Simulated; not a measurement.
# NAuCa3, BLYP: a self-consistent calculation at fixed positions

Program: an electronic-structure code (development build), plane waves with its own PAW datasets. The cell is strained, with displaced atoms. It was generated, and needn't be a real material.

## Input

Lengths are in Å, energies in eV and positions fractional. Keys for the starting density, mixing and convergence are left out.

```yaml
crystal:
  lattice:
    - [4.94609, 0.003086, -0.000626]
    - [0.003086, 4.949321, 0.0021]
    - [-0.000626, 0.0021, 4.952035]
  atoms:
    - { symbol: "N", position: [0.522719, 0.532436, 0.518345] }
    - { symbol: Au, position: [0.995487, 0.995559, 0.005397] }
    - { symbol: Ca, position: [0.977162, 0.477948, 0.52194] }
    - { symbol: Ca, position: [0.470173, 0.030811, 0.489381] }
    - { symbol: Ca, position: [0.547786, 0.452448, 0.975022] }
kpoints:
  mp_grid: { grid: [4, 4, 4], shift: [0.0, 0.0, 0.5] }
magnetization:
  spin_polarized: false
scf:
  occupations: { method: methfessel_paxton, width: 0.2581 }
  lower_state_search: "off"
hamiltonian:
  pseudopotentials: { kind: paw }
  xc: blyp
basis:
  ecutwfc: 420
```

## Result

- Free energy: -19033.3412 eV per cell, -3806.6682 eV per atom (its zero depends on the PAW datasets)
- Energy extrapolated to zero smearing: -19033.3412 eV per cell
- Valence electrons: 54
- k-points at the start of the run: 32
- Spin: not polarised

Electrons near each atom are the smooth valence density's integral over a sphere (radii in Å: N 1.02, Au 1.40, Ca 1.40). The spheres may overlap, only waves up to 11 Å⁻¹ are summed, and the values aren't ionic charges.

| Atom | Electrons |
|---|---|
| N 1 | 4.74 |
| Au 2 | 17.76 |
| Ca 3 | 8.55 |
| Ca 4 | 8.49 |
| Ca 5 | 8.54 |

Long-wave Fourier components of the smooth valence density, as the integral over the cell of the density times exp(-iG·r), in electrons:

| h k l | d, Å | Re | Im |
|---|---|---|---|
| 0 0 1 | 4.952 | 3.53 | 1.76 |
| 0 1 0 | 4.949 | 3.89 | -3.41 |
| 1 0 0 | 4.946 | 3.98 | 3.08 |
| 0 1 1 | 3.502 | 11.5 | -3.36 |
| 1 1 0 | 3.501 | 11.0 | -2.38 |
| 1 0 -1 | 3.500 | 11.8 | 2.51 |
| 0 1 -1 | 3.499 | 11.0 | 2.90 |
| 1 0 1 | 3.499 | 10.7 | 1.33 |
| 1 -1 0 | 3.496 | 10.4 | -5.65 |
| 1 1 1 | 2.859 | 24.2 | 3.69 |
| 1 1 -1 | 2.858 | 23.4 | 2.72 |
| 1 -1 -1 | 2.857 | 22.2 | -1.46 |
| 1 -1 1 | 2.855 | 22.8 | -0.85 |
| 0 0 2 | 2.476 | 26.1 | -0.57 |

This state isn't known to be the ground state.
